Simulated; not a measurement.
# Se10I2, a composed functional: a self-consistent calculation at fixed positions

Program: an electronic-structure code (development build), plane waves with its own PAW datasets. The cell is a known structure type with other elements put in, at an estimated volume. It was generated, and needn't be a real material.

## Input

Lengths are in Å, energies in eV and positions fractional. Keys for the starting density, mixing and convergence are left out.

```yaml
crystal:
  lattice:
    - [3.893635, 0.0, 0.0]
    - [1.946818, -7.098931, 0.0]
    - [0.0, 0.0, -13.451328]
  atoms:
    - { symbol: Se, position: [0.6635, 0.673, 0.75] }
    - { symbol: Se, position: [0.3365, 0.327, 0.25] }
    - { symbol: Se, position: [0.2099, 0.5802, 0.5647] }
    - { symbol: Se, position: [0.7901, 0.4198, 0.0647] }
    - { symbol: Se, position: [0.7901, 0.4198, 0.4353] }
    - { symbol: Se, position: [0.2099, 0.5802, 0.9353] }
    - { symbol: I, position: [0.3143, 0.3714, 0.75] }
    - { symbol: I, position: [0.6857, 0.6286, 0.25] }
    - { symbol: Se, position: [0.9299, 0.1402, 0.8506] }
    - { symbol: Se, position: [0.0701, 0.8598, 0.3506] }
    - { symbol: Se, position: [0.0701, 0.8598, 0.1494] }
    - { symbol: Se, position: [0.9299, 0.1402, 0.6494] }
kpoints:
  mp_grid: { grid: [5, 3, 2], shift: [0.0, 0.0, 0.5] }
magnetization:
  spin_polarized: false
scf:
  occupations: { method: fermi_dirac }
  lower_state_search: "off"
hamiltonian:
  pseudopotentials: { kind: paw }
  xc: { exchange: rpbe, correlation: lda }
basis:
  ecutwfc: 420
```

## Result

- Free energy: -70290.6571 eV per cell, -5857.5548 eV per atom (its zero depends on the PAW datasets)
- Energy extrapolated to zero smearing: -70290.5323 eV per cell
- Valence electrons: 194
- k-points at the start of the run: 8
- Spin: not polarised

Electrons near each atom are the smooth valence density's integral over a sphere (radii in Å: Se 1.40, I 1.40). The spheres may overlap, only waves up to 11 Å⁻¹ are summed, and the values aren't ionic charges.

| Atom | Electrons |
|---|---|
| Se 1 | 14.77 |
| Se 2 | 14.77 |
| Se 3 | 14.68 |
| Se 4 | 14.68 |
| Se 5 | 14.68 |
| Se 6 | 14.68 |
| I 7 | 14.88 |
| I 8 | 14.88 |
| Se 9 | 14.78 |
| Se 10 | 14.78 |
| Se 11 | 14.78 |
| Se 12 | 14.78 |

Long-wave Fourier components of the smooth valence density, as its integral over the cell times exp(-iG·r), in electrons:

| h k l | d, Å | Re | Im |
|---|---|---|---|
| 0 1 0 | 7.099 | -48.6 | 0.00 |
| 0 0 2 | 6.726 | -36.5 | 0.00 |
| 0 1 1 | 6.278 | 20.5 | 0.00 |
| 0 1 -1 | 6.278 | -20.5 | 0.00 |
| 0 1 2 | 4.882 | -11.8 | 0.00 |
| 0 1 -2 | 4.882 | -11.8 | 0.00 |
| 0 1 3 | 3.791 | -5.44 | 0.00 |
| 0 1 -3 | 3.791 | 5.44 | 0.00 |
| 1 0 0 | 3.755 | 34.6 | 0.00 |
| 1 1 0 | 3.755 | 34.6 | 0.00 |
| 1 0 1 | 3.617 | 2.27 | 0.00 |
| 1 0 -1 | 3.617 | -2.27 | 0.00 |
| 1 1 1 | 3.617 | -2.27 | 0.00 |
| 1 1 -1 | 3.617 | 2.27 | 0.00 |

This state isn't known to be the ground state.
